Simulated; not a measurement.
# Cu2O6Li2F2, a composed functional: a self-consistent calculation at fixed positions

Program: an electronic-structure code (development build), plane waves with its own PAW datasets. The cell is a known structure type with other elements put in, at an estimated volume. It was generated, and needn't be a real material.

## Input

Lengths are in Å, energies in eV and positions fractional. Keys for the starting density, mixing and convergence are left out.

```yaml
crystal:
  lattice:
    - [3.543196, 5.339279, 0.0]
    - [-3.575687, 5.339279, 0.0]
    - [0.307754, 0.407253, 3.634577]
  atoms:
    - { symbol: Cu, position: [0.6478, 0.8063, 0.2875] }
    - { symbol: Cu, position: [0.3522, 0.1937, 0.7125] }
    - { symbol: O, position: [0.3049, 0.4942, 0.7178] }
    - { symbol: O, position: [0.6951, 0.5058, 0.2822] }
    - { symbol: O, position: [0.396, 0.8862, 0.6806] }
    - { symbol: O, position: [0.604, 0.1138, 0.3194] }
    - { symbol: Li, position: [0.1629, 0.7815, 0.7345] }
    - { symbol: Li, position: [0.8371, 0.2185, 0.2655] }
    - { symbol: O, position: [0.079, 0.8547, 0.2483] }
    - { symbol: O, position: [0.921, 0.1453, 0.7517] }
    - { symbol: F, position: [0.848, 0.7577, 0.8282] }
    - { symbol: F, position: [0.152, 0.2423, 0.1718] }
kpoints:
  mp_grid: { grid: [3, 3, 5], shift: [0.5, 0.0, 0.0] }
magnetization:
  spin_polarized: false
scf:
  occupations: { method: fermi_dirac }
  lower_state_search: "off"
hamiltonian:
  pseudopotentials: { kind: paw }
  xc: { exchange: r2scan, correlation: pbe }
basis:
  ecutwfc: 500
```

## Result

- Free energy: -18682.3278 eV per cell, -1556.8606 eV per atom (its zero depends on the PAW datasets)
- Energy extrapolated to zero smearing: -18682.0628 eV per cell
- Valence electrons: 94
- k-points at the start of the run: 23
- Spin: not polarised

Electrons near each atom are the smooth valence density's integral over a sphere (radii in Å: Cu 1.40, O 0.95, Li 1.40, F 0.96). The spheres may overlap, only waves up to 11 Å⁻¹ are summed, and the values aren't ionic charges.

| Atom | Electrons |
|---|---|
| Cu 1 | 19.09 |
| Cu 2 | 19.09 |
| O 3 | 5.39 |
| O 4 | 5.39 |
| O 5 | 5.51 |
| O 6 | 5.51 |
| Li 7 | 4.62 |
| Li 8 | 4.62 |
| O 9 | 5.25 |
| O 10 | 5.25 |
| F 11 | 6.65 |
| F 12 | 6.65 |

Long-wave Fourier components of the smooth valence density, as its integral over the cell times exp(-iG·r), in electrons:

| h k l | d, Å | Re | Im |
|---|---|---|---|
| 0 1 0 | 5.931 | 17.6 | 0.00 |
| 1 0 0 | 5.864 | -13.3 | 0.00 |
| 1 1 0 | 5.306 | -27.2 | 0.00 |
| 0 0 1 | 3.635 | -7.95 | 0.00 |
| 1 -1 0 | 3.547 | 18.9 | 0.00 |
| 1 0 1 | 3.289 | 38.3 | 0.00 |
| 1 2 0 | 3.181 | -5.63 | 0.00 |
| 1 1 1 | 3.167 | -9.88 | 0.00 |
| 2 1 0 | 3.150 | 27.7 | 0.00 |
| 0 1 -1 | 3.111 | -18.1 | 0.00 |
| 0 1 1 | 3.087 | 11.6 | 0.00 |
| 0 2 0 | 2.966 | -28.1 | 0.00 |
| 2 0 0 | 2.932 | -13.0 | 0.00 |
| 1 0 -1 | 2.922 | -15.7 | 0.00 |

This state isn't known to be the ground state.
